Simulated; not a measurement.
# CdSe2, PBE: a self-consistent calculation at fixed positions

Program: an electronic-structure code (development build), plane waves with its own PAW datasets. The system is an isolated atom, molecule or cluster in a periodic box.

## Input

Lengths are in Å, energies in eV and positions fractional. Keys for the starting density, mixing and convergence are left out.

```yaml
crystal:
  lattice:
    - [13.782631, 0.0, 0.0]
    - [0.0, 15.33239, 0.0]
    - [0.0, 0.0, 13.874955]
  atoms:
    - { symbol: Cd, position: [0.505741134, 0.495749317, 0.512910746] }
    - { symbol: Se, position: [0.581327901, 0.376353783, 0.415886243] }
    - { symbol: Se, position: [0.418672099, 0.623646217, 0.584113757] }
kpoints:
  mp_grid: { grid: [1, 1, 1], shift: [0.0, 0.0, 0.0] }
magnetization:
  spin_polarized: false
scf:
  occupations: { method: fermi_dirac }
  lower_state_search: "off"
hamiltonian:
  pseudopotentials: { kind: paw }
  xc: pbe
basis:
  ecutwfc: 420
```

## Result

- Free energy: -19190.1793 eV per cell, -6396.7264 eV per atom (its zero depends on the PAW datasets)
- Energy extrapolated to zero smearing: -19190.0121 eV per cell
- Valence electrons: 52
- k-points at the start of the run: 1
- Spin: not polarised

Electrons near each atom are the smooth valence density's integral over a sphere (radii in Å: Cd 1.40, Se 1.40). The spheres may overlap, only waves up to 11 Å⁻¹ are summed, and the values aren't ionic charges.

| Atom | Electrons |
|---|---|
| Cd 1 | 18.71 |
| Se 2 | 14.71 |
| Se 3 | 14.70 |

Long-wave Fourier components of the smooth valence density, as its integral over the cell times exp(-iG·r), in electrons:

| h k l | d, Å | Re | Im |
|---|---|---|---|
| 0 1 0 | 15.332 | -42.0 | -0.52 |
| 0 0 1 | 13.875 | -46.5 | 1.56 |
| 1 0 0 | 13.783 | -46.8 | 0.69 |
| 0 1 1 | 10.288 | 27.1 | -1.02 |
| 0 1 -1 | 10.288 | 48.9 | 2.04 |
| 1 1 0 | 10.250 | 48.8 | -0.18 |
| 1 -1 0 | 10.250 | 27.6 | -1.18 |
| 1 0 1 | 9.778 | 49.6 | -2.20 |
| 1 0 -1 | 9.778 | 34.5 | 0.84 |
| 1 1 1 | 8.244 | -39.7 | 1.67 |
| 1 1 -1 | 8.244 | -47.8 | -1.33 |
| 1 -1 1 | 8.244 | -40.4 | 2.66 |
| 1 -1 -1 | 8.244 | -11.2 | -0.34 |
| 0 2 0 | 7.666 | 18.9 | 0.97 |

This state isn't known to be the ground state.
